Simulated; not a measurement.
# In6S8, a composed functional: a self-consistent calculation at fixed positions

Program: an electronic-structure code (development build), plane waves with its own PAW datasets. The cell is disordered. It was generated, and needn't be a real material.

## Input

Lengths are in Å, energies in eV and positions fractional. Keys for the starting density, mixing and convergence are left out.

```yaml
crystal:
  lattice:
    - [7.761976, -0.630171, -1.134653]
    - [-0.186377, 7.753279, -0.833075]
    - [-0.156304, -0.704606, 5.995378]
  atoms:
    - { symbol: In, position: [0.169892, 0.791826, 0.21955] }
    - { symbol: In, position: [0.653442, 0.284837, 0.313113] }
    - { symbol: In, position: [0.367806, 0.25217, 0.670843] }
    - { symbol: In, position: [0.055628, 0.390954, 0.261485] }
    - { symbol: In, position: [0.306681, 0.8609, 0.76875] }
    - { symbol: In, position: [0.789652, 0.69449, 0.330945] }
    - { symbol: S, position: [0.53476, 0.949322, 0.437088] }
    - { symbol: S, position: [0.677113, 0.801959, 0.784896] }
    - { symbol: S, position: [0.886772, 0.017279, 0.163248] }
    - { symbol: S, position: [0.96352, 0.004647, 0.723242] }
    - { symbol: S, position: [0.422344, 0.557857, 0.455224] }
    - { symbol: S, position: [0.442565, 0.597524, 0.022166] }
    - { symbol: S, position: [0.044403, 0.534413, 0.761385] }
    - { symbol: S, position: [0.725734, 0.448189, 0.860179] }
kpoints:
  mp_grid: { grid: [3, 3, 3], shift: [0.0, 0.0, 0.0] }
magnetization:
  spin_polarized: false
scf:
  occupations: { method: fermi_dirac }
  lower_state_search: "off"
hamiltonian:
  pseudopotentials: { kind: paw }
  xc:
    exchange: { pbe: { weight: 1.0, kappa: 1.155, mu: 0.156 } }
    correlation: pbesol
basis:
  ecutwfc: 420
```

## Result

- Free energy: -40479.4448 eV per cell, -2891.3889 eV per atom (its zero depends on the PAW datasets)
- Energy extrapolated to zero smearing: -40479.2893 eV per cell
- Valence electrons: 126
- k-points at the start of the run: 14
- Spin: not polarised

Electrons near each atom are the smooth valence density's integral over a sphere (radii in Å: In 1.40, S 1.32). The spheres may overlap, only waves up to 11 Å⁻¹ are summed, and the values aren't ionic charges.

| Atom | Electrons |
|---|---|
| In 1 | 11.30 |
| In 2 | 11.25 |
| In 3 | 11.25 |
| In 4 | 11.26 |
| In 5 | 11.27 |
| In 6 | 11.25 |
| S 7 | 5.06 |
| S 8 | 4.92 |
| S 9 | 5.00 |
| S 10 | 4.94 |
| S 11 | 5.06 |
| S 12 | 5.02 |
| S 13 | 5.00 |
| S 14 | 4.97 |

Long-wave Fourier components of the smooth valence density, as its integral over the cell times exp(-iG·r), in electrons:

| h k l | d, Å | Re | Im |
|---|---|---|---|
| 1 0 0 | 7.705 | -2.69 | -2.92 |
| 0 1 0 | 7.544 | -7.37 | 11.0 |
| 0 0 1 | 5.788 | -10.3 | -10.6 |
| 1 -1 0 | 5.772 | -6.57 | -9.37 |
| 0 1 -1 | 5.237 | -1.09 | -4.44 |
| 1 0 -1 | 5.101 | -7.19 | 11.8 |
| 1 1 0 | 5.076 | 3.27 | 0.06 |
| 1 1 -1 | 4.497 | 6.11 | -0.33 |
| 1 0 1 | 4.266 | 22.2 | -16.1 |
| 1 -1 1 | 4.183 | -0.44 | 12.1 |
| 0 1 1 | 4.139 | 0.94 | 17.0 |
| 1 -1 -1 | 3.998 | -5.95 | -3.70 |
| 2 0 0 | 3.853 | -7.27 | 0.45 |
| 0 2 0 | 3.772 | -14.3 | 18.5 |

This state isn't known to be the ground state.
